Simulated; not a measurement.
# Cu2Pt2, a composed functional: a self-consistent calculation at fixed positions

Program: an electronic-structure code (development build), plane waves with its own PAW datasets. The cell is a known structure type with other elements put in, at an estimated volume. It was generated, and needn't be a real material.

## Input

Lengths are in Å, energies in eV and positions fractional. Keys for the starting density, mixing and convergence are left out.

```yaml
crystal:
  lattice:
    - [3.394823, 0.0, 0.0]
    - [-1.697412, 2.940003, 0.0]
    - [0.0, 0.0, 5.584523]
  atoms:
    - { symbol: Cu, position: [0.33333, 0.66667, 0.0] }
    - { symbol: Cu, position: [0.66666, 0.33333, 0.5] }
    - { symbol: Pt, position: [0.33333, 0.66667, 0.385] }
    - { symbol: Pt, position: [0.66666, 0.33333, 0.885] }
kpoints:
  mp_grid: { grid: [4, 4, 2], shift: [0, 0, 0] }
magnetization:
  spin_polarized: false
scf:
  occupations: { method: gaussian, width: 0.0252 }
hamiltonian:
  pseudopotentials: { kind: paw }
  xc: { preset: r2scan0, exx: 0.347 }
basis:
  ecutwfc: 500
```

## Result

The hybrid ran on the mesh above. Its free energy and density were then corrected to a 6×6×3 mesh, by adding the change that an r2SCAN run showed between the two meshes.

- Free energy: -38309.7820 eV per cell, -9577.4455 eV per atom (its zero depends on the PAW datasets)
- Valence electrons: 74
- k-points at the start of the run: 8
- Spin: not polarised

Electrons near each atom are the smooth valence density's integral over a sphere (radii in Å: Cu 1.40, Pt 1.40). The spheres may overlap, only waves up to 11 Å⁻¹ are summed, and the values aren't ionic charges.

| Atom | Electrons |
|---|---|
| Cu 1 | 20.86 |
| Cu 2 | 20.86 |
| Pt 3 | 17.94 |
| Pt 4 | 17.94 |

Long-wave Fourier components of the smooth valence density, as its integral over the cell times exp(-iG·r), in electrons:

| h k l | d, Å | Re | Im |
|---|---|---|---|
| 0 1 0 | 2.940 | -25.2 | 0.00 |
| 1 0 0 | 2.940 | -25.2 | 0.00 |
| 1 -1 0 | 2.940 | -25.2 | 0.00 |
| 0 0 2 | 2.792 | 30.8 | 20.2 |
| 0 1 1 | 2.602 | 10.8 | 11.3 |
| 0 1 -1 | 2.602 | -10.8 | 11.3 |
| 1 0 1 | 2.602 | -10.8 | -11.3 |
| 1 0 -1 | 2.602 | 10.8 | -11.3 |
| 1 -1 1 | 2.602 | 10.8 | 11.3 |
| 1 -1 -1 | 2.602 | -10.8 | 11.3 |
| 0 1 2 | 2.025 | -12.4 | -6.56 |
| 0 1 -2 | 2.025 | -12.4 | 6.56 |
| 1 0 2 | 2.025 | -12.4 | -6.56 |
| 1 0 -2 | 2.025 | -12.4 | 6.56 |

This state isn't known to be the ground state.
